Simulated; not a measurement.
# B4C4Dy2, r2SCAN +U: a self-consistent calculation at fixed positions

Program: an electronic-structure code (development build), plane waves with its own PAW datasets. The cell is a crystal's, with a point defect. It was generated, and needn't be a real material.

## Input

Lengths are in Å, energies in eV and positions fractional. Keys for the starting density, mixing and convergence are left out.

```yaml
crystal:
  lattice:
    - [5.277088, -0.013701, 0.003271]
    - [-0.013701, 5.260681, 0.01043]
    - [0.002169, 0.006915, 3.509756]
  atoms:
    - { symbol: B, position: [0.160077, 0.651856, 0.519013] }
    - { symbol: C, position: [0.315719, 0.184818, 0.509589] }
    - { symbol: C, position: [0.827204, 0.354356, 0.505938] }
    - { symbol: C, position: [0.675259, 0.832716, 0.49982] }
    - { symbol: C, position: [0.363674, 0.855291, 0.481485] }
    - { symbol: B, position: [0.12427, 0.359757, 0.410988] }
    - { symbol: B, position: [0.658019, 0.113156, 0.552095] }
    - { symbol: B, position: [0.872808, 0.656355, 0.465226] }
    - { symbol: Dy, position: [0.995045, 0.967434, 0.968687] }
    - { symbol: Dy, position: [0.480233, 0.465966, 0.040296] }
kpoints:
  mp_grid: { grid: [4, 4, 5], shift: [0.0, 0.0, 0.5] }
magnetization:
  spin_polarized: false
scf:
  occupations: { method: cold, width: 0.0416 }
hamiltonian:
  pseudopotentials: { kind: paw }
  xc: r2scan
  hubbard:
    projectors: all-electron-ortho-atomic
    sites: [{ species: Dy, l: f, u_eff: 3.32 }]
basis:
  ecutwfc: 500
```

## Result

- Free energy: -22856.6311 eV per cell, -2285.6631 eV per atom (its zero depends on the PAW datasets)
- Energy extrapolated to zero smearing: -22856.6315 eV per cell
- Valence electrons: 68
- k-points at the start of the run: 42
- Spin: not polarised

Electrons near each atom are the smooth valence density's integral over a sphere (radii in Å: B 1.15, C 1.06, Dy 1.40). The spheres may overlap, only waves up to 11 Å⁻¹ are summed, and the values aren't ionic charges.

| Atom | Electrons |
|---|---|
| B 1 | 4.02 |
| C 2 | 4.23 |
| C 3 | 4.28 |
| C 4 | 4.54 |
| C 5 | 4.07 |
| B 6 | 4.11 |
| B 7 | 3.74 |
| B 8 | 4.22 |
| Dy 9 | 18.15 |
| Dy 10 | 18.11 |

Eigenvalues of the Hubbard occupation matrices (for one spin):

- Dy 9 4f: 0.01 0.02 0.74 0.99 0.99 1.00 1.00
- Dy 10 4f: 0.01 0.02 0.71 0.99 0.99 1.00 1.00

Long-wave Fourier components of the smooth valence density, as its integral over the cell times exp(-iG·r), in electrons:

| h k l | d, Å | Re | Im |
|---|---|---|---|
| 1 0 0 | 5.277 | 0.02 | -1.22 |
| 0 1 0 | 5.261 | 0.59 | 0.19 |
| 1 -1 0 | 3.735 | 23.6 | -3.25 |
| 1 1 0 | 3.716 | 21.1 | 6.84 |
| 0 0 1 | 3.510 | 9.82 | -1.38 |
| 0 1 1 | 2.925 | -1.33 | 5.72 |
| 1 0 1 | 2.924 | -0.52 | 3.40 |
| 1 0 -1 | 2.921 | 1.88 | -6.32 |
| 0 1 -1 | 2.914 | 0.55 | -6.59 |
| 2 0 0 | 2.639 | 17.1 | 4.94 |
| 0 2 0 | 2.630 | 16.2 | 11.4 |
| 1 -1 -1 | 2.560 | 24.2 | -2.11 |
| 1 1 1 | 2.556 | 24.9 | 7.60 |
| 1 -1 1 | 2.555 | 25.1 | -3.95 |

This state isn't known to be the ground state.
